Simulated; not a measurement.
# Bi3HgS3, r2SCAN: a self-consistent calculation at fixed positions

Program: an electronic-structure code (development build), plane waves with its own PAW datasets. The cell is a crystal's, with a point defect. It was generated, and needn't be a real material.

## Input

Lengths are in Å, energies in eV and positions fractional. Keys for the starting density, mixing and convergence are left out.

```yaml
crystal:
  lattice:
    - [2.198987, 3.714503, 0.129273]
    - [-1.92916, 3.558718, 0.064158]
    - [0.115026, -2.072871, 12.812103]
  atoms:
    - { symbol: Bi, position: [0.125818, 0.143871, 0.428069] }
    - { symbol: Bi, position: [0.843316, 0.860004, 0.567702] }
    - { symbol: Hg, position: [0.288422, 0.273579, 0.859654] }
    - { symbol: Bi, position: [0.672075, 0.752281, 0.132306] }
    - { symbol: S, position: [0.991066, 0.984707, 0.002951] }
    - { symbol: S, position: [0.392385, 0.424921, 0.284106] }
    - { symbol: S, position: [0.589471, 0.550985, 0.723184] }
kpoints:
  mp_grid: { grid: [5, 5, 2], shift: [0.0, 0.0, 0.0] }
magnetization:
  spin_polarized: false
scf:
  occupations: { method: gaussian, width: 0.2492 }
  lower_state_search: "off"
hamiltonian:
  pseudopotentials: { kind: paw }
  xc: r2scan
basis:
  ecutwfc: 500
```

## Result

- Free energy: -53778.1705 eV per cell, -7682.5958 eV per atom (its zero depends on the PAW datasets)
- Energy extrapolated to zero smearing: -53778.1168 eV per cell
- Valence electrons: 83
- k-points at the start of the run: 26
- Spin: not polarised

Electrons near each atom are the smooth valence density's integral over a sphere (radii in Å: Bi 1.40, Hg 1.40, S 1.32). The spheres may overlap, only waves up to 11 Å⁻¹ are summed, and the values aren't ionic charges.

| Atom | Electrons |
|---|---|
| Bi 1 | 12.82 |
| Bi 2 | 12.79 |
| Hg 3 | 18.37 |
| Bi 4 | 12.54 |
| S 5 | 5.15 |
| S 6 | 5.15 |
| S 7 | 5.06 |

Long-wave Fourier components of the smooth valence density, as its integral over the cell times exp(-iG·r), in electrons:

| h k l | d, Å | Re | Im |
|---|---|---|---|
| 0 0 1 | 12.859 | -0.46 | 4.03 |
| 0 0 2 | 6.429 | 7.30 | 5.62 |
| 0 0 3 | 4.286 | -19.1 | 0.39 |
| 1 0 0 | 3.701 | 1.91 | -4.68 |
| 1 0 -1 | 3.599 | -18.0 | -3.60 |
| 1 1 0 | 3.597 | -18.3 | 1.81 |
| 1 1 -1 | 3.592 | 1.71 | 5.10 |
| 1 0 1 | 3.516 | -4.37 | -4.47 |
| 0 1 0 | 3.459 | 6.67 | -5.10 |
| 0 1 -1 | 3.418 | -15.9 | -0.22 |
| 1 1 1 | 3.349 | -16.4 | -2.85 |
| 1 1 -2 | 3.337 | -1.35 | 3.50 |
| 1 0 -2 | 3.270 | -16.3 | 1.35 |
| 0 1 1 | 3.268 | 1.61 | -4.12 |

This state isn't known to be the ground state.
